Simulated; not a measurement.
# Pt3In3Gd3, PBE: a self-consistent calculation at fixed positions

Program: an electronic-structure code (development build), plane waves with its own PAW datasets. The cell is a known structure type with other elements put in, then strained and with its atoms displaced. It was generated, and needn't be a real material.

## Input

Lengths are in Å, energies in eV and positions fractional. Keys for the starting density, mixing and convergence are left out.

```yaml
crystal:
  lattice:
    - [7.440324, 0.023416, -0.015002]
    - [-3.699883, 6.397419, -0.015402]
    - [-0.007875, -0.013883, 3.921759]
  atoms:
    - { symbol: Pt, position: [0.315075, 0.648886, 0.973727] }
    - { symbol: Pt, position: [0.669321, 0.332639, 0.011118] }
    - { symbol: Pt, position: [0.989651, 0.001009, 0.545839] }
    - { symbol: In, position: [0.274881, 0.047071, 0.039338] }
    - { symbol: In, position: [0.765327, 0.769359, 0.967449] }
    - { symbol: In, position: [0.989623, 0.253275, 0.999743] }
    - { symbol: Gd, position: [0.586041, 0.003127, 0.53135] }
    - { symbol: Gd, position: [0.424334, 0.406963, 0.471576] }
    - { symbol: Gd, position: [0.01468, 0.58035, 0.523054] }
kpoints:
  mp_grid: { grid: [3, 3, 5], shift: [0.5, 0.0, 0.0] }
magnetization:
  spin_polarized: false
scf:
  occupations: { method: fermi_dirac }
  lower_state_search: "off"
hamiltonian:
  pseudopotentials: { kind: paw }
  xc: pbe
basis:
  ecutwfc: 420
```

## Result

- Free energy: -82345.0320 eV per cell, -9149.4480 eV per atom (its zero depends on the PAW datasets)
- Energy extrapolated to zero smearing: -82343.8048 eV per cell
- Valence electrons: 147
- k-points at the start of the run: 23
- Spin: not polarised

Electrons near each atom are the smooth valence density's integral over a sphere (radii in Å: Pt 1.40, In 1.40, Gd 1.40). The spheres may overlap, only waves up to 11 Å⁻¹ are summed, and the values aren't ionic charges.

| Atom | Electrons |
|---|---|
| Pt 1 | 17.08 |
| Pt 2 | 17.16 |
| Pt 3 | 17.27 |
| In 4 | 11.71 |
| In 5 | 11.78 |
| In 6 | 11.79 |
| Gd 7 | 15.96 |
| Gd 8 | 15.98 |
| Gd 9 | 15.99 |

Long-wave Fourier components of the smooth valence density, as its integral over the cell times exp(-iG·r), in electrons:

| h k l | d, Å | Re | Im |
|---|---|---|---|
| 1 0 0 | 6.452 | 0.72 | 0.61 |
| 1 -1 0 | 6.417 | -0.81 | 1.46 |
| 0 1 0 | 6.409 | -0.58 | -5.89 |
| 0 0 1 | 3.922 | 3.16 | 6.79 |
| 2 -1 0 | 3.720 | 11.5 | 1.59 |
| 1 1 0 | 3.715 | 11.4 | 12.8 |
| 1 -2 0 | 3.695 | 21.8 | 5.04 |
| 1 0 -1 | 3.362 | -2.51 | -5.16 |
| 0 1 -1 | 3.356 | -1.41 | -5.83 |
| 1 -1 1 | 3.346 | -11.6 | -1.40 |
| 1 -1 -1 | 3.346 | -0.71 | 1.13 |
| 1 0 1 | 3.341 | -9.10 | 5.01 |
| 0 1 1 | 3.335 | -14.3 | 1.05 |
| 2 0 0 | 3.226 | 12.6 | 2.38 |

This state isn't known to be the ground state.
